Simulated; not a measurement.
# O3TiLa, revPBE0: a self-consistent calculation at fixed positions

Program: an electronic-structure code (development build), plane waves with its own PAW datasets. The cell is strained, with displaced atoms. It was generated, and needn't be a real material.

## Input

Lengths are in Å, energies in eV and positions fractional. Keys for the starting density, mixing and convergence are left out.

```yaml
crystal:
  lattice:
    - [3.92847, 0.029972, -0.142217]
    - [0.029972, 3.763881, -0.064212]
    - [-0.142217, -0.064212, 3.811464]
  atoms:
    - { symbol: O, position: [0.498862, 0.495541, 0.995096] }
    - { symbol: O, position: [0.001855, 0.497615, 0.493164] }
    - { symbol: O, position: [0.502771, 0.00664, 0.504472] }
    - { symbol: Ti, position: [0.504976, 0.496687, 0.49784] }
    - { symbol: La, position: [0.005618, 0.013357, 0.996028] }
kpoints:
  mp_grid: { grid: [3, 3, 3], shift: [0, 0, 0] }
magnetization:
  spin_polarized: false
scf:
  occupations: { method: gaussian, width: 0.0119 }
hamiltonian:
  pseudopotentials: { kind: paw }
  xc: revpbe0
basis:
  ecutwfc: 420
```

## Result

The hybrid ran on the mesh above. Its free energy and density were then corrected to a 5×5×5 mesh, by adding the change that a revPBE run showed between the two meshes.

- Free energy: -10472.9988 eV per cell, -2094.5998 eV per atom (its zero depends on the PAW datasets)
- Valence electrons: 41
- k-points at the start of the run: 14
- Spin: not polarised

Electrons near each atom are the smooth valence density's integral over a sphere (radii in Å: O 0.95, Ti 1.40, La 1.40). The spheres may overlap, only waves up to 11 Å⁻¹ are summed, and the values aren't ionic charges.

| Atom | Electrons |
|---|---|
| O 1 | 5.85 |
| O 2 | 5.82 |
| O 3 | 5.87 |
| Ti 4 | 12.63 |
| La 5 | 8.16 |

Long-wave Fourier components of the smooth valence density, as its integral over the cell times exp(-iG·r), in electrons:

| h k l | d, Å | Re | Im |
|---|---|---|---|
| 1 0 0 | 3.920 | -8.01 | 0.06 |
| 0 0 1 | 3.802 | -8.01 | 0.11 |
| 0 1 0 | 3.762 | -8.05 | -1.08 |
| 1 0 -1 | 2.835 | 6.18 | -0.14 |
| 1 1 0 | 2.733 | 5.78 | -0.08 |
| 0 1 -1 | 2.720 | 5.75 | -0.36 |
| 1 -1 0 | 2.696 | 5.67 | -0.27 |
| 1 0 1 | 2.635 | 5.45 | -0.63 |
| 0 1 1 | 2.631 | 5.44 | 0.33 |
| 1 1 -1 | 2.303 | 7.53 | -0.43 |
| 1 -1 -1 | 2.227 | 7.16 | 0.17 |
| 1 -1 1 | 2.172 | 6.86 | 0.42 |
| 1 1 1 | 2.144 | 6.67 | -0.10 |
| 2 0 0 | 1.960 | 14.8 | -0.51 |

This state isn't known to be the ground state.
